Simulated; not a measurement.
# In2Dy2, PBE: a self-consistent calculation at fixed positions

Program: an electronic-structure code (development build), plane waves with its own PAW datasets. The cell is strained, with displaced atoms. It was generated, and needn't be a real material.

## Input

Lengths are in Å, energies in eV and positions fractional. Keys for the starting density, mixing and convergence are left out.

```yaml
crystal:
  lattice:
    - [7.55558, -0.000444, -0.03579]
    - [-0.000222, 3.722928, -0.013314]
    - [-0.017895, -0.013314, 3.75552]
  atoms:
    - { symbol: In, position: [0.225264, 0.458947, 0.491424] }
    - { symbol: In, position: [0.733724, 0.512128, 0.552011] }
    - { symbol: Dy, position: [0.979372, 0.982416, 0.999024] }
    - { symbol: Dy, position: [0.500698, 0.994325, 0.980836] }
kpoints:
  mp_grid: { grid: [3, 5, 5], shift: [0.0, 0.5, 0.0] }
magnetization:
  spin_polarized: false
scf:
  occupations: { method: fermi_dirac }
  lower_state_search: "off"
hamiltonian:
  pseudopotentials: { kind: paw }
  xc: pbe
basis:
  ecutwfc: 420
```

## Result

- Free energy: -32401.2816 eV per cell, -8100.3204 eV per atom (its zero depends on the PAW datasets)
- Energy extrapolated to zero smearing: -32400.5190 eV per cell
- Valence electrons: 66
- k-points at the start of the run: 38
- Spin: not polarised

Electrons near each atom are the smooth valence density's integral over a sphere (radii in Å: In 1.40, Dy 1.40). The spheres may overlap, only waves up to 11 Å⁻¹ are summed, and the values aren't ionic charges.

| Atom | Electrons |
|---|---|
| In 1 | 11.51 |
| In 2 | 11.60 |
| Dy 3 | 17.93 |
| Dy 4 | 17.92 |

Long-wave Fourier components of the smooth valence density, as its integral over the cell times exp(-iG·r), in electrons:

| h k l | d, Å | Re | Im |
|---|---|---|---|
| 1 0 0 | 7.555 | 0.47 | 2.53 |
| 2 0 0 | 3.778 | 11.2 | -1.02 |
| 0 0 1 | 3.755 | 11.4 | 4.28 |
| 0 1 0 | 3.723 | 11.2 | 0.51 |
| 1 0 -1 | 3.376 | 2.66 | 4.12 |
| 1 0 1 | 3.350 | -3.63 | 0.29 |
| 1 -1 0 | 3.340 | 2.35 | 0.89 |
| 1 1 0 | 3.339 | -3.51 | 2.11 |
| 2 0 -1 | 2.676 | 35.1 | 6.55 |
| 0 1 -1 | 2.653 | 36.0 | 3.24 |
| 2 -1 0 | 2.652 | 36.0 | 3.41 |
| 2 1 0 | 2.651 | 34.5 | 8.93 |
| 2 0 1 | 2.651 | 35.5 | 5.87 |
| 0 1 1 | 2.635 | 35.2 | 2.55 |

This state isn't known to be the ground state.
